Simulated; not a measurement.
# Y3Ga3Mg3, a composed functional: a self-consistent calculation at fixed positions

Program: an electronic-structure code (development build), plane waves with its own PAW datasets. The cell is strained, with displaced atoms. It was generated, and needn't be a real material.

## Input

Lengths are in Å, energies in eV and positions fractional. Keys for the starting density, mixing and convergence are left out.

```yaml
crystal:
  lattice:
    - [3.638317, 6.517896, -0.043314]
    - [-3.634287, 6.515569, -0.010675]
    - [-0.019849, -0.018956, 4.235104]
  atoms:
    - { symbol: "Y", position: [0.565734, 0.444806, 0.50854] }
    - { symbol: "Y", position: [0.437887, 0.001309, 0.544135] }
    - { symbol: "Y", position: [0.960886, 0.610585, 0.495509] }
    - { symbol: Ga, position: [0.306278, 0.36616, 0.020617] }
    - { symbol: Ga, position: [0.665563, 0.672601, 0.050454] }
    - { symbol: Ga, position: [0.990005, 0.976148, 0.569248] }
    - { symbol: Mg, position: [0.234376, 0.753937, 0.004946] }
    - { symbol: Mg, position: [0.743611, 0.990646, 0.91738] }
    - { symbol: Mg, position: [0.032818, 0.245891, 0.006872] }
kpoints:
  mp_grid: { grid: [3, 3, 4], shift: [0.0, 0.0, 0.5] }
magnetization:
  spin_polarized: false
scf:
  occupations: { method: cold, width: 0.0156 }
  lower_state_search: "off"
hamiltonian:
  pseudopotentials: { kind: paw }
  xc: { exchange: slater, correlation: lyp }
basis:
  ecutwfc: 420
```

## Result

- Free energy: -27793.3167 eV per cell, -3088.1463 eV per atom (its zero depends on the PAW datasets)
- Energy extrapolated to zero smearing: -27793.3167 eV per cell
- Valence electrons: 102
- k-points at the start of the run: 18
- Spin: not polarised

Electrons near each atom are the smooth valence density's integral over a sphere (radii in Å: Y 1.40, Ga 1.40, Mg 1.40). The spheres may overlap, only waves up to 11 Å⁻¹ are summed, and the values aren't ionic charges.

| Atom | Electrons |
|---|---|
| Y 1 | 8.82 |
| Y 2 | 8.88 |
| Y 3 | 8.97 |
| Ga 4 | 12.14 |
| Ga 5 | 12.23 |
| Ga 6 | 12.18 |
| Mg 7 | 9.12 |
| Mg 8 | 9.22 |
| Mg 9 | 9.00 |

Long-wave Fourier components of the smooth valence density, as its integral over the cell times exp(-iG·r), in electrons:

| h k l | d, Å | Re | Im |
|---|---|---|---|
| 1 1 0 | 6.516 | -1.30 | 3.67 |
| 1 0 0 | 6.352 | 3.24 | 0.41 |
| 0 1 0 | 6.349 | 1.32 | 6.63 |
| 0 0 1 | 4.235 | 13.0 | 5.42 |
| 2 1 0 | 3.731 | 13.4 | -3.20 |
| 1 2 0 | 3.729 | 10.7 | 7.04 |
| 1 -1 0 | 3.636 | 18.8 | 5.56 |
| 1 1 -1 | 3.565 | -2.02 | -6.36 |
| 1 0 -1 | 3.544 | -1.78 | -9.63 |
| 1 1 1 | 3.537 | -13.6 | 3.05 |
| 0 1 1 | 3.529 | -7.16 | 9.97 |
| 0 1 -1 | 3.517 | -9.31 | -13.5 |
| 1 0 1 | 3.504 | -6.44 | -2.25 |
| 2 2 0 | 3.258 | 5.54 | 5.57 |

This state isn't known to be the ground state.
